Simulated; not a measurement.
# O6W2, PBE +U with spin-orbit coupling: a self-consistent calculation at fixed positions

Program: an electronic-structure code (development build), plane waves with its own PAW datasets. The cell is strained, with displaced atoms. It was generated, and needn't be a real material.

## Input

Lengths are in Å, energies in eV and positions fractional. Keys for the starting density, mixing and convergence are left out.

```yaml
crystal:
  lattice:
    - [5.59312919, 0.00121261, 0.02152819]
    - [0.00121261, 5.6112562, -0.00802338]
    - [0.01450577, -0.00540618, 3.78558006]
  atoms:
    - { symbol: O, position: [0.24473171, 0.24341443, 0.48850618] }
    - { symbol: O, position: [0.75359815, 0.75173103, 0.52523989] }
    - { symbol: W, position: [0.24337278, 0.26990411, 0.94061751], spin: 1, spin_axis: [0.00383, -0.00143, 0.99999] }
    - { symbol: W, position: [0.76188534, 0.74881316, 0.06879092], spin: 1, spin_axis: [0.00383, -0.00143, 0.99999] }
    - { symbol: O, position: [0.012881, 0.99829681, 0.97629533] }
    - { symbol: O, position: [0.5174482, 0.00083512, 0.01199194] }
    - { symbol: O, position: [0.4731972, 0.48911762, 0.00206856] }
    - { symbol: O, position: [0.99673257, 0.50857154, 0.02908476] }
kpoints:
  mp_grid: { grid: [3, 3, 5], shift: [0.0, 0.5, 0.5] }
magnetization:
  noncollinear: true
  spin_orbit: true
scf:
  occupations: { method: fermi_dirac, width: 0.0721 }
hamiltonian:
  pseudopotentials: { kind: paw_fr }
  xc: pbe
  hubbard:
    projectors: all-electron-ortho-atomic
    sites: [{ species: W, l: d, u: 3.89, j: 0.68 }]
basis:
  ecutwfc: 420
```

## Result

- Free energy: -24217.1741 eV per cell, -3027.1468 eV per atom (its zero depends on the PAW datasets)
- Energy extrapolated to zero smearing: -24217.1741 eV per cell
- Valence electrons: 64
- k-points at the start of the run: 45
- Spin: spinor wavefunctions, with every site's spin moment under 0.01 μB

Electrons near each atom are the smooth valence density's integral over a sphere (radii in Å: O 0.95, W 1.40). The spheres may overlap, only waves up to 11 Å⁻¹ are summed, and the values aren't ionic charges.

| Atom | Electrons |
|---|---|
| O 1 | 5.89 |
| O 2 | 5.88 |
| W 3 | 13.49 |
| W 4 | 13.20 |
| O 5 | 5.69 |
| O 6 | 5.63 |
| O 7 | 5.76 |
| O 8 | 5.79 |

Eigenvalues of the Hubbard occupation matrices (spin and orbital together):

- W 3 5d: 0.32 0.32 0.34 0.34 0.36 0.36 0.38 0.38 0.40 0.40
- W 4 5d: 0.32 0.33 0.34 0.34 0.36 0.36 0.39 0.39 0.40 0.40

Long-wave Fourier components of the smooth valence density, as its integral over the cell times exp(-iG·r), in electrons:

| h k l | d, Å | Re | Im |
|---|---|---|---|
| 0 1 0 | 5.611 | -1.02 | 0.03 |
| 1 0 0 | 5.593 | 1.65 | -0.70 |
| 1 1 0 | 3.962 | -28.2 | 2.81 |
| 1 -1 0 | 3.960 | 27.9 | 0.88 |
| 0 0 1 | 3.785 | 26.0 | -0.65 |
| 1 0 1 | 3.146 | 5.43 | -0.56 |
| 0 1 -1 | 3.142 | -5.94 | -1.03 |
| 0 1 1 | 3.134 | 3.71 | 0.78 |
| 1 0 -1 | 3.124 | -4.36 | -0.81 |
| 0 2 0 | 2.806 | -4.35 | 1.52 |
| 2 0 0 | 2.796 | -4.78 | 0.36 |
| 1 -1 1 | 2.747 | 2.68 | 2.46 |
| 1 1 1 | 2.742 | -3.29 | 4.07 |
| 1 1 -1 | 2.732 | -3.39 | 0.77 |

This state isn't known to be the ground state.
